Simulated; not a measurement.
# Sb4Ti2, r2SCAN: a self-consistent calculation at fixed positions

Program: an electronic-structure code (development build), plane waves with its own PAW datasets. The cell matches entry 4339242 of the Crystallography Open Database, at 0.986 times its volume per atom.

## Input

Lengths are in Å, energies in eV and positions fractional. Keys for the starting density, mixing and convergence are left out.

```yaml
crystal:
  lattice:
    - [-3.31407167, 3.31407167, 2.89508543]
    - [3.31407167, -3.31407167, 2.89508543]
    - [3.31407167, 3.31407167, -2.89508543]
  atoms:
    - { symbol: Sb, position: [0.65156, 0.15156, 0.80312] }
    - { symbol: Sb, position: [0.15156, 0.34844, 0.5] }
    - { symbol: Sb, position: [0.34844, 0.84844, 0.19688] }
    - { symbol: Sb, position: [0.84844, 0.65156, 0.5] }
    - { symbol: Ti, position: [0.25, 0.25, 0.0] }
    - { symbol: Ti, position: [0.75, 0.75, 0.0] }
kpoints:
  mp_grid: { grid: [4, 4, 4], shift: [0.5, 0.5, 0.5] }
magnetization:
  spin_polarized: false
scf:
  occupations: { method: fermi_dirac }
  lower_state_search: "off"
hamiltonian:
  pseudopotentials: { kind: paw }
  xc: r2scan
basis:
  ecutwfc: 500
```

## Result

- Free energy: -31007.8322 eV per cell, -5167.9720 eV per atom (its zero depends on the PAW datasets)
- Energy extrapolated to zero smearing: -31007.8097 eV per cell
- Valence electrons: 84
- k-points at the start of the run: 11
- Spin: not polarised

Electrons near each atom are the smooth valence density's integral over a sphere (radii in Å: Sb 1.40, Ti 1.40). The spheres may overlap, only waves up to 11 Å⁻¹ are summed, and the values aren't ionic charges.

| Atom | Electrons |
|---|---|
| Sb 1 | 13.20 |
| Sb 2 | 13.20 |
| Sb 3 | 13.20 |
| Sb 4 | 13.20 |
| Ti 5 | 10.91 |
| Ti 6 | 10.91 |

Long-wave Fourier components of the smooth valence density, as its integral over the cell times exp(-iG·r), in electrons:

| h k l | d, Å | Re | Im |
|---|---|---|---|
| 1 -1 0 | 4.687 | 3.30 | 0.00 |
| 0 0 1 | 4.687 | 3.30 | 0.00 |
| 1 -1 -1 | 3.314 | 3.17 | 0.00 |
| 1 -1 1 | 3.314 | 3.17 | 0.00 |
| 1 1 -1 | 2.895 | 20.4 | 0.00 |
| 0 1 1 | 2.639 | 24.4 | 0.00 |
| 1 -2 0 | 2.639 | -24.4 | 0.00 |
| 1 -2 1 | 2.639 | 24.4 | 0.00 |
| 2 -1 0 | 2.639 | 24.4 | 0.00 |
| 2 -1 -1 | 2.639 | -24.4 | 0.00 |
| 0 1 -2 | 2.639 | -24.4 | 0.00 |
| 1 0 1 | 2.639 | -24.4 | 0.00 |
| 1 0 -2 | 2.639 | 24.4 | 0.00 |
| 0 2 -1 | 2.463 | -22.0 | 0.00 |

This state isn't known to be the ground state.
